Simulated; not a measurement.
# CdHg, PBEsol with spin-orbit coupling: a self-consistent calculation at fixed positions

Program: an electronic-structure code (development build), plane waves with its own PAW datasets. The cell is a known structure type with other elements put in, then strained and with its atoms displaced. It was generated, and needn't be a real material.

## Input

Lengths are in Å, energies in eV and positions fractional. Keys for the starting density, mixing and convergence are left out.

```yaml
crystal:
  lattice:
    - [3.655988, 0.002409, -0.000464]
    - [0.002409, 3.649769, -0.005559]
    - [-0.000464, -0.005559, 3.65307]
  atoms:
    - { symbol: Cd, position: [0.543119, 0.576036, 0.41294] }
    - { symbol: Hg, position: [0.98549, 0.005608, 0.016679] }
kpoints:
  mp_grid: { grid: [5, 5, 5], shift: [0.5, 0.5, 0.0] }
magnetization:
  noncollinear: true
  spin_orbit: true
scf:
  occupations: { method: fermi_dirac }
hamiltonian:
  pseudopotentials: { kind: paw_fr }
  xc: pbesol
basis:
  ecutwfc: 420
```

## Result

- Free energy: -21894.3157 eV per cell, -10947.1579 eV per atom (its zero depends on the PAW datasets)
- Energy extrapolated to zero smearing: -21894.3078 eV per cell
- Valence electrons: 40
- k-points at the start of the run: 63
- Spin: spinor wavefunctions, with every site's spin moment under 0.01 μB

Electrons near each atom are the smooth valence density's integral over a sphere (radii in Å: Cd 1.40, Hg 1.40). The spheres may overlap, only waves up to 11 Å⁻¹ are summed, and the values aren't ionic charges.

| Atom | Electrons |
|---|---|
| Cd 1 | 18.67 |
| Hg 2 | 18.57 |

Long-wave Fourier components of the smooth valence density, as its integral over the cell times exp(-iG·r), in electrons:

| h k l | d, Å | Re | Im |
|---|---|---|---|
| 1 0 0 | 3.656 | -0.18 | 5.35 |
| 0 0 1 | 3.653 | 1.44 | -9.35 |
| 0 1 0 | 3.650 | 1.00 | 6.42 |
| 0 1 -1 | 2.586 | 17.0 | -9.50 |
| 1 1 0 | 2.585 | 19.6 | -7.56 |
| 1 0 -1 | 2.584 | 18.8 | -6.65 |
| 1 0 1 | 2.584 | 22.3 | 3.12 |
| 1 -1 0 | 2.581 | 22.4 | 3.82 |
| 0 1 1 | 2.578 | 22.6 | -0.68 |
| 1 1 -1 | 2.112 | 5.62 | 10.9 |
| 1 -1 1 | 2.110 | 1.21 | -6.58 |
| 1 1 1 | 2.108 | -1.28 | 1.57 |
| 1 -1 -1 | 2.106 | -1.13 | 5.21 |
| 2 0 0 | 1.828 | 13.5 | -3.03 |

This state isn't known to be the ground state.
